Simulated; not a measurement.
# SeV2Cl6, r2SCAN: a self-consistent calculation at fixed positions

Program: an electronic-structure code (development build), plane waves with its own PAW datasets. The cell is a known structure type with other elements put in, at an estimated volume. It was generated, and needn't be a real material.

## Input

Lengths are in Å, energies in eV and positions fractional. Keys for the starting density, mixing and convergence are left out.

```yaml
crystal:
  lattice:
    - [0.0, 4.739273, 4.739273]
    - [4.739273, 0.0, 4.739273]
    - [4.739273, 4.739273, 0.0]
  atoms:
    - { symbol: Se, position: [0.0, 0.0, 0.0] }
    - { symbol: V, position: [0.25, 0.25, 0.25] }
    - { symbol: V, position: [0.75, 0.75, 0.75] }
    - { symbol: Cl, position: [0.765, 0.235, 0.235] }
    - { symbol: Cl, position: [0.235, 0.765, 0.235] }
    - { symbol: Cl, position: [0.235, 0.765, 0.765] }
    - { symbol: Cl, position: [0.765, 0.235, 0.765] }
    - { symbol: Cl, position: [0.235, 0.235, 0.765] }
    - { symbol: Cl, position: [0.765, 0.765, 0.235] }
kpoints:
  mp_grid: { grid: [4, 4, 4], shift: [0.0, 0.0, 0.0] }
magnetization:
  spin_polarized: false
scf:
  occupations: { method: fermi_dirac }
  lower_state_search: "off"
hamiltonian:
  pseudopotentials: { kind: paw }
  xc: r2scan
basis:
  ecutwfc: 500
```

## Result

- Free energy: -17807.1365 eV per cell, -1978.5707 eV per atom (its zero depends on the PAW datasets)
- Energy extrapolated to zero smearing: -17806.9980 eV per cell
- Valence electrons: 84
- k-points at the start of the run: 8
- Spin: not polarised

Electrons near each atom are the smooth valence density's integral over a sphere (radii in Å: Se 1.40, V 1.40, Cl 1.28). The spheres may overlap, only waves up to 11 Å⁻¹ are summed, and the values aren't ionic charges.

| Atom | Electrons |
|---|---|
| Se 1 | 15.68 |
| V 2 | 11.47 |
| V 3 | 11.47 |
| Cl 4 | 6.29 |
| Cl 5 | 6.29 |
| Cl 6 | 6.29 |
| Cl 7 | 6.29 |
| Cl 8 | 6.29 |
| Cl 9 | 6.29 |

Long-wave Fourier components of the smooth valence density, as its integral over the cell times exp(-iG·r), in electrons:

| h k l | d, Å | Re | Im |
|---|---|---|---|
| 0 0 1 | 5.472 | 16.9 | 0.00 |
| 0 1 0 | 5.472 | 16.9 | 0.00 |
| 1 0 0 | 5.472 | 16.9 | 0.00 |
| 1 1 1 | 5.472 | 16.9 | 0.00 |
| 0 1 1 | 4.739 | 3.01 | 0.00 |
| 1 0 1 | 4.739 | 3.01 | 0.00 |
| 1 1 0 | 4.739 | 3.01 | 0.00 |
| 1 2 1 | 3.351 | 21.4 | 0.00 |
| 2 1 1 | 3.351 | 21.4 | 0.00 |
| 0 1 -1 | 3.351 | 21.4 | 0.00 |
| 1 0 -1 | 3.351 | 21.4 | 0.00 |
| 1 1 2 | 3.351 | 21.4 | 0.00 |
| 1 -1 0 | 3.351 | 21.4 | 0.00 |
| 0 1 2 | 2.858 | 9.73 | 0.00 |

This state isn't known to be the ground state.
